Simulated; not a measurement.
# SbEr, HSE06: a self-consistent calculation at fixed positions

Program: an electronic-structure code (development build), plane waves with its own PAW datasets. The cell is a known structure type with other elements put in, at an estimated volume. It was generated, and needn't be a real material.

## Input

Lengths are in Å, energies in eV and positions fractional. Keys for the starting density, mixing and convergence are left out.

```yaml
crystal:
  lattice:
    - [0.0, 3.025243, 3.025243]
    - [3.025243, 0.0, 3.025243]
    - [3.025243, 3.025243, 0.0]
  atoms:
    - { symbol: Sb, position: [0.0, 0.0, 0.0] }
    - { symbol: Er, position: [0.5, 0.5, 0.5] }
kpoints:
  mp_grid: { grid: [3, 3, 3], shift: [0, 0, 0] }
magnetization:
  spin_polarized: false
scf:
  occupations: { method: fermi_dirac }
hamiltonian:
  pseudopotentials: { kind: paw }
  xc: hse06
basis:
  ecutwfc: 420
```

## Result

The hybrid ran on the mesh above. Its free energy and density were then corrected to a 5×5×5 mesh, by adding the change that a PBE run showed between the two meshes.

- Free energy: -18574.5057 eV per cell, -9287.2529 eV per atom (its zero depends on the PAW datasets)
- Valence electrons: 37
- k-points at the start of the run: 4
- Spin: not polarised

Electrons near each atom are the smooth valence density's integral over a sphere (radii in Å: Sb 1.40, Er 1.40). The spheres may overlap, only waves up to 11 Å⁻¹ are summed, and the values aren't ionic charges.

| Atom | Electrons |
|---|---|
| Sb 1 | 13.31 |
| Er 2 | 20.07 |

Long-wave Fourier components of the smooth valence density, as its integral over the cell times exp(-iG·r), in electrons:

| h k l | d, Å | Re | Im |
|---|---|---|---|
| 0 0 1 | 3.493 | -5.89 | 0.00 |
| 0 1 0 | 3.493 | -5.89 | 0.00 |
| 1 0 0 | 3.493 | -5.89 | 0.00 |
| 1 1 1 | 3.493 | -5.89 | 0.00 |
| 0 1 1 | 3.025 | 23.6 | 0.00 |
| 1 0 1 | 3.025 | 23.6 | 0.00 |
| 1 1 0 | 3.025 | 23.6 | 0.00 |
| 0 1 -1 | 2.139 | 17.4 | 0.00 |
| 1 0 -1 | 2.139 | 17.4 | 0.00 |
| 1 1 2 | 2.139 | 17.4 | 0.00 |
| 1 2 1 | 2.139 | 17.4 | 0.00 |
| 1 -1 0 | 2.139 | 17.4 | 0.00 |
| 2 1 1 | 2.139 | 17.4 | 0.00 |
| 0 1 2 | 1.824 | -4.08 | 0.00 |

A later search on this cell and these settings reached a lower state, so the state above isn't the ground state.
